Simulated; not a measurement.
# F6BaAgCs2, Hartree-Fock: a self-consistent calculation at fixed positions

Program: an electronic-structure code (development build), plane waves with its own PAW datasets. The cell is a known structure type with other elements put in, at an estimated volume. It was generated, and needn't be a real material.

## Input

Lengths are in Å, energies in eV and positions fractional. Keys for the starting density, mixing and convergence are left out.

```yaml
crystal:
  lattice:
    - [0.0, 4.592525, 4.592525]
    - [4.592525, 0.0, 4.592525]
    - [4.592525, 4.592525, 0.0]
  atoms:
    - { symbol: F, position: [0.77, 0.23, 0.23] }
    - { symbol: F, position: [0.23, 0.77, 0.23] }
    - { symbol: F, position: [0.23, 0.77, 0.77] }
    - { symbol: F, position: [0.77, 0.23, 0.77] }
    - { symbol: F, position: [0.23, 0.23, 0.77] }
    - { symbol: F, position: [0.77, 0.77, 0.23] }
    - { symbol: Ba, position: [0.5, 0.5, 0.5] }
    - { symbol: Ag, position: [0.0, 0.0, 0.0] }
    - { symbol: Cs, position: [0.25, 0.25, 0.25] }
    - { symbol: Cs, position: [0.75, 0.75, 0.75] }
kpoints:
  mp_grid: { grid: [2, 2, 2], shift: [0, 0, 0] }
magnetization:
  spin_polarized: false
scf:
  occupations: { method: fermi_dirac, width: 0.1177 }
hamiltonian:
  pseudopotentials: { kind: paw }
  xc: hf
basis:
  ecutwfc: 420
```

## Result

The hybrid ran on the mesh above. Its free energy and density were then corrected to a 4×4×4 mesh, by adding the change that a PBE run showed between the two meshes.

- Free energy: -29429.7283 eV per cell, -2942.9728 eV per atom (its zero depends on the PAW datasets)
- Valence electrons: 89
- k-points at the start of the run: 3
- Spin: not polarised

Electrons near each atom are the smooth valence density's integral over a sphere (radii in Å: F 0.96, Ba 1.40, Ag 1.40, Cs 1.40). The spheres may overlap, only waves up to 11 Å⁻¹ are summed, and the values aren't ionic charges.

| Atom | Electrons |
|---|---|
| F 1 | 6.83 |
| F 2 | 6.83 |
| F 3 | 6.83 |
| F 4 | 6.83 |
| F 5 | 6.83 |
| F 6 | 6.83 |
| Ba 7 | 7.40 |
| Ag 8 | 18.12 |
| Cs 9 | 6.67 |
| Cs 10 | 6.67 |

Long-wave Fourier components of the smooth valence density, as its integral over the cell times exp(-iG·r), in electrons:

| h k l | d, Å | Re | Im |
|---|---|---|---|
| 0 0 1 | 5.303 | 14.6 | 0.00 |
| 0 1 0 | 5.303 | 14.6 | 0.00 |
| 1 0 0 | 5.303 | 14.6 | 0.00 |
| 1 1 1 | 5.303 | 14.6 | 0.00 |
| 0 1 1 | 4.593 | 24.2 | 0.00 |
| 1 0 1 | 4.593 | 24.2 | 0.00 |
| 1 1 0 | 4.593 | 24.2 | 0.00 |
| 0 1 -1 | 3.247 | 13.1 | 0.00 |
| 1 0 -1 | 3.247 | 13.1 | 0.00 |
| 1 1 2 | 3.247 | 13.1 | 0.00 |
| 1 2 1 | 3.247 | 13.1 | 0.00 |
| 1 -1 0 | 3.247 | 13.1 | 0.00 |
| 2 1 1 | 3.247 | 13.1 | 0.00 |
| 0 1 2 | 2.769 | 7.63 | 0.00 |

This state isn't known to be the ground state.
